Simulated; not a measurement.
# C2Yb2Si2, a composed functional: a self-consistent calculation at fixed positions

Program: an electronic-structure code (development build), plane waves with its own PAW datasets. The cell is a known structure type with other elements put in, at an estimated volume. It was generated, and needn't be a real material.

## Input

Lengths are in Å, energies in eV and positions fractional. Keys for the starting density, mixing and convergence are left out.

```yaml
crystal:
  lattice:
    - [0.0, 3.75413364, 0.0]
    - [5.09990924, -1.87706682, 0.0]
    - [-1.1618482, 1.87706682, -5.11736283]
  atoms:
    - { symbol: C, position: [0.19929, 0.80653, 0.40795] }
    - { symbol: C, position: [0.80071, 0.19347, 0.59205] }
    - { symbol: Yb, position: [0.4405, 0.65864, 0.77764] }
    - { symbol: Yb, position: [0.5595, 0.34136, 0.22236] }
    - { symbol: Si, position: [0.15497, 0.11527, 0.80533] }
    - { symbol: Si, position: [0.84503, 0.88473, 0.19467] }
kpoints:
  mp_grid: { grid: [5, 4, 4], shift: [0.0, 0.0, 0.5] }
magnetization:
  spin_polarized: false
scf:
  occupations: { method: fermi_dirac }
  lower_state_search: "off"
hamiltonian:
  pseudopotentials: { kind: paw }
  xc:
    exchange: { pbe: { weight: 1.0, kappa: 1.288, mu: 0.2632 } }
    correlation: pbe
basis:
  ecutwfc: 420
```

## Result

- Free energy: -29527.1827 eV per cell, -4921.1971 eV per atom (its zero depends on the PAW datasets)
- Energy extrapolated to zero smearing: -29527.0898 eV per cell
- Valence electrons: 64
- k-points at the start of the run: 40
- Spin: not polarised

Electrons near each atom are the smooth valence density's integral over a sphere (radii in Å: C 1.06, Yb 1.40, Si 1.40). The spheres may overlap, only waves up to 11 Å⁻¹ are summed, and the values aren't ionic charges.

| Atom | Electrons |
|---|---|
| C 1 | 3.41 |
| C 2 | 3.41 |
| Yb 3 | 22.12 |
| Yb 4 | 22.12 |
| Si 5 | 3.43 |
| Si 6 | 3.43 |

Long-wave Fourier components of the smooth valence density, as its integral over the cell times exp(-iG·r), in electrons:

| h k l | d, Å | Re | Im |
|---|---|---|---|
| 0 0 1 | 5.117 | 3.32 | 0.00 |
| 0 1 0 | 4.973 | -16.1 | 0.00 |
| 0 1 -1 | 4.042 | 21.6 | 0.00 |
| 1 0 0 | 3.405 | -29.4 | 0.00 |
| 1 -1 1 | 3.405 | -29.4 | 0.00 |
| 1 0 1 | 3.245 | 5.37 | 0.00 |
| 1 -1 0 | 3.245 | 5.37 | 0.00 |
| 0 1 1 | 3.227 | -28.1 | 0.00 |
| 0 0 2 | 2.559 | -27.1 | 0.00 |
| 1 0 -1 | 2.549 | -15.0 | 0.00 |
| 1 -1 2 | 2.549 | -15.0 | 0.00 |
| 0 1 -2 | 2.513 | 25.9 | 0.00 |
| 1 1 0 | 2.512 | 27.1 | 0.00 |
| 1 -2 1 | 2.512 | 27.1 | 0.00 |

This state isn't known to be the ground state.
